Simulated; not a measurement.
# Sc2Au2Si2, a composed functional: a self-consistent calculation at fixed positions

Program: an electronic-structure code (development build), plane waves with its own PAW datasets. The cell is strained, with displaced atoms. It was generated, and needn't be a real material.

## Input

Lengths are in Å, energies in eV and positions fractional. Keys for the starting density, mixing and convergence are left out.

```yaml
crystal:
  lattice:
    - [4.295863, -0.014775, 0.003449]
    - [-2.160727, 3.688554, -0.008098]
    - [0.00557, -0.011886, 6.81921]
  atoms:
    - { symbol: Sc, position: [0.982412, 0.989754, 0.495395] }
    - { symbol: Au, position: [0.658876, 0.346069, 0.188013] }
    - { symbol: Au, position: [0.650867, 0.305739, 0.780758] }
    - { symbol: Sc, position: [0.006135, 0.977043, 0.013488] }
    - { symbol: Si, position: [0.375509, 0.695892, 0.285916] }
    - { symbol: Si, position: [0.344077, 0.689017, 0.698675] }
kpoints:
  mp_grid: { grid: [5, 5, 3], shift: [0.5, 0.5, 0.5] }
magnetization:
  spin_polarized: false
scf:
  occupations: { method: fermi_dirac }
  lower_state_search: "off"
hamiltonian:
  pseudopotentials: { kind: paw }
  xc: { exchange: r2scan, correlation: pbe }
basis:
  ecutwfc: 500
```

## Result

- Free energy: -31886.6084 eV per cell, -5314.4347 eV per atom (its zero depends on the PAW datasets)
- Energy extrapolated to zero smearing: -31886.5943 eV per cell
- Valence electrons: 68
- k-points at the start of the run: 38
- Spin: not polarised

Electrons near each atom are the smooth valence density's integral over a sphere (radii in Å: Sc 1.40, Au 1.40, Si 1.40). The spheres may overlap, only waves up to 11 Å⁻¹ are summed, and the values aren't ionic charges.

| Atom | Electrons |
|---|---|
| Sc 1 | 9.50 |
| Au 2 | 18.18 |
| Au 3 | 18.13 |
| Sc 4 | 9.56 |
| Si 5 | 3.53 |
| Si 6 | 3.55 |

Long-wave Fourier components of the smooth valence density, as the integral over the cell of the density times exp(-iG·r), in electrons:

| h k l | d, Å | Re | Im |
|---|---|---|---|
| 0 0 1 | 6.819 | 8.08 | -0.20 |
| 1 -1 0 | 3.722 | -0.13 | -22.1 |
| 1 0 0 | 3.699 | -3.01 | 20.6 |
| 0 1 0 | 3.681 | 0.91 | -19.3 |
| 0 0 2 | 3.410 | -9.94 | -5.29 |
| 1 -1 1 | 3.271 | -3.43 | -12.1 |
| 1 -1 -1 | 3.262 | -2.42 | -5.22 |
| 1 0 -1 | 3.252 | -3.38 | 6.97 |
| 1 0 1 | 3.251 | -3.60 | 4.07 |
| 0 1 -1 | 3.244 | -5.53 | -7.93 |
| 0 1 1 | 3.235 | -1.15 | -4.78 |
| 1 -1 2 | 2.518 | 15.2 | 12.4 |
| 1 -1 -2 | 2.510 | 22.0 | 12.3 |
| 1 0 -2 | 2.507 | 17.4 | -13.0 |

This state isn't known to be the ground state.
